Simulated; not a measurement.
# Pt2S8Cs4Nb2, PBE: a self-consistent calculation at fixed positions

Program: an electronic-structure code (development build), plane waves with its own PAW datasets. The cell is a slab in vacuum. It was generated, and needn't be a real material.

## Input

Lengths are in Å, energies in eV and positions fractional. Keys for the starting density, mixing and convergence are left out.

```yaml
crystal:
  lattice:
    - [5.796199, 0.0, 0.0]
    - [-0.068002, 13.858694, 0.0]
    - [0.0, 0.0, 22.55170924]
  atoms:
    - { symbol: Pt, position: [0.472561, 0.550199, 0.58281592] }
    - { symbol: Pt, position: [0.71285, 0.057498, 0.58228879] }
    - { symbol: S, position: [0.004827, 0.020802, 0.50287187] }
    - { symbol: S, position: [0.428358, 0.92333, 0.60315324] }
    - { symbol: S, position: [0.504047, 0.330135, 0.39670864] }
    - { symbol: S, position: [0.433968, 0.178598, 0.5576223] }
    - { symbol: S, position: [0.678666, 0.832801, 0.39627092] }
    - { symbol: S, position: [0.757646, 0.679777, 0.55871994] }
    - { symbol: S, position: [0.190204, 0.516492, 0.49920263] }
    - { symbol: S, position: [0.757279, 0.423985, 0.60372909] }
    - { symbol: Cs, position: [0.47148, 0.06736, 0.40996503] }
    - { symbol: Cs, position: [0.968703, 0.286359, 0.48367956] }
    - { symbol: Cs, position: [0.211998, 0.781338, 0.48953408] }
    - { symbol: Cs, position: [0.72007, 0.565638, 0.40977219] }
    - { symbol: Nb, position: [0.960718, 0.552608, 0.5828306] }
    - { symbol: Nb, position: [0.214686, 0.051901, 0.58230881] }
kpoints:
  mp_grid: { grid: [3, 2, 1], shift: [0.0, 0.0, 0.0] }
magnetization:
  spin_polarized: false
scf:
  occupations: { method: fermi_dirac }
hamiltonian:
  pseudopotentials: { kind: paw }
  xc: pbe
basis:
  ecutwfc: 420
```

## Result

- Free energy: -64056.5325 eV per cell, -4003.5333 eV per atom (its zero depends on the PAW datasets)
- Energy extrapolated to zero smearing: -64056.2236 eV per cell
- Valence electrons: 146
- k-points at the start of the run: 4
- Spin: not polarised

Electrons near each atom are the smooth valence density's integral over a sphere (radii in Å: Pt 1.40, S 1.32, Cs 1.40, Nb 1.40). The spheres may overlap, only waves up to 11 Å⁻¹ are summed, and the values aren't ionic charges.

| Atom | Electrons |
|---|---|
| Pt 1 | 16.86 |
| Pt 2 | 16.88 |
| S 3 | 5.44 |
| S 4 | 5.38 |
| S 5 | 5.02 |
| S 6 | 5.44 |
| S 7 | 5.01 |
| S 8 | 5.45 |
| S 9 | 5.31 |
| S 10 | 5.45 |
| Cs 11 | 6.68 |
| Cs 12 | 6.69 |
| Cs 13 | 6.69 |
| Cs 14 | 6.68 |
| Nb 15 | 11.65 |
| Nb 16 | 11.70 |

Long-wave Fourier components of the smooth valence density, as its integral over the cell times exp(-iG·r), in electrons:

| h k l | d, Å | Re | Im |
|---|---|---|---|
| 0 0 1 | 22.552 | -127 | 23.8 |
| 0 1 0 | 13.859 | -0.45 | -0.89 |
| 0 1 1 | 11.807 | 0.30 | 0.75 |
| 0 1 -1 | 11.807 | 0.41 | 0.82 |
| 0 0 2 | 11.276 | 79.0 | -41.0 |
| 0 1 2 | 8.746 | -0.01 | -0.55 |
| 0 1 -2 | 8.746 | -0.26 | -0.43 |
| 0 0 3 | 7.517 | -20.7 | 47.2 |
| 0 2 0 | 6.929 | 43.2 | -30.8 |
| 0 2 1 | 6.624 | -21.2 | 49.7 |
| 0 2 -1 | 6.624 | -51.3 | 5.83 |
| 0 1 3 | 6.608 | -0.34 | 0.41 |
| 0 1 -3 | 6.608 | 0.11 | -0.23 |
| 0 2 2 | 5.904 | -7.91 | -55.3 |

This state isn't known to be the ground state.
